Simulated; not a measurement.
# C7KP2Re, LDA: a self-consistent calculation at fixed positions

Program: an electronic-structure code (development build), plane waves with its own PAW datasets. The cell is a slab in vacuum. It was generated, and needn't be a real material.

## Input

Lengths are in Å, energies in eV and positions fractional. Keys for the starting density, mixing and convergence are left out.

```yaml
crystal:
  lattice:
    - [5.383532, 0.0, 0.0]
    - [-0.705024, -5.304717, 0.0]
    - [0.0, 0.0, 13.832644]
  atoms:
    - { symbol: C, position: [0.703658, 0.779603, 0.257559] }
    - { symbol: C, position: [0.289062, 0.38385, 0.035925] }
    - { symbol: C, position: [0.538125, 0.921132, 0.07903] }
    - { symbol: C, position: [0.174504, 0.544381, 0.212758] }
    - { symbol: K, position: [0.18512, 0.008049, 0.324645] }
    - { symbol: P, position: [0.692148, 0.017534, 0.176628] }
    - { symbol: P, position: [0.065274, 0.387755, 0.117887] }
    - { symbol: Re, position: [0.535097, 0.55961, 0.139995] }
    - { symbol: C, position: [0.008086, 0.068112, 0.145642] }
    - { symbol: C, position: [0.592324, 0.24046, 0.231263] }
    - { symbol: C, position: [0.829606, 0.472374, 0.052903] }
kpoints:
  mp_grid: { grid: [4, 4, 1], shift: [0.5, 0.0, 0.0] }
magnetization:
  spin_polarized: false
scf:
  occupations: { method: fermi_dirac, width: 0.0114 }
  lower_state_search: "off"
hamiltonian:
  pseudopotentials: { kind: paw }
  xc: lda
basis:
  ecutwfc: 420
```

## Result

- Free energy: -15229.7614 eV per cell, -1384.5238 eV per atom (its zero depends on the PAW datasets)
- Energy extrapolated to zero smearing: -15229.7607 eV per cell
- Valence electrons: 62
- k-points at the start of the run: 8
- Spin: not polarised

Electrons near each atom are the smooth valence density's integral over a sphere (radii in Å: C 1.06, K 1.40, P 1.39, Re 1.40). The spheres may overlap, only waves up to 11 Å⁻¹ are summed, and the values aren't ionic charges.

| Atom | Electrons |
|---|---|
| C 1 | 3.68 |
| C 2 | 3.71 |
| C 3 | 3.73 |
| C 4 | 3.77 |
| K 5 | 7.87 |
| P 6 | 7.33 |
| P 7 | 7.16 |
| Re 8 | 14.04 |
| C 9 | 3.86 |
| C 10 | 3.89 |
| C 11 | 3.71 |

Long-wave Fourier components of the smooth valence density, as its integral over the cell times exp(-iG·r), in electrons:

| h k l | d, Å | Re | Im |
|---|---|---|---|
| 0 0 1 | 13.833 | 25.6 | -45.0 |
| 0 0 2 | 6.916 | -12.6 | -26.1 |
| 1 0 0 | 5.337 | -8.43 | 0.46 |
| 0 1 0 | 5.305 | -5.52 | -0.31 |
| 1 0 1 | 4.979 | -6.05 | 10.5 |
| 1 0 -1 | 4.979 | -7.62 | -1.76 |
| 0 1 1 | 4.953 | -11.1 | -0.25 |
| 0 1 -1 | 4.953 | -13.2 | -2.47 |
| 0 0 3 | 4.611 | -9.16 | -6.32 |
| 1 0 2 | 4.225 | 9.06 | 8.44 |
| 1 0 -2 | 4.225 | -6.22 | -10.2 |
| 0 1 2 | 4.209 | -5.40 | 11.6 |
| 0 1 -2 | 4.209 | -5.68 | -16.4 |
| 1 -1 0 | 4.038 | 10.6 | 4.35 |

This state isn't known to be the ground state.
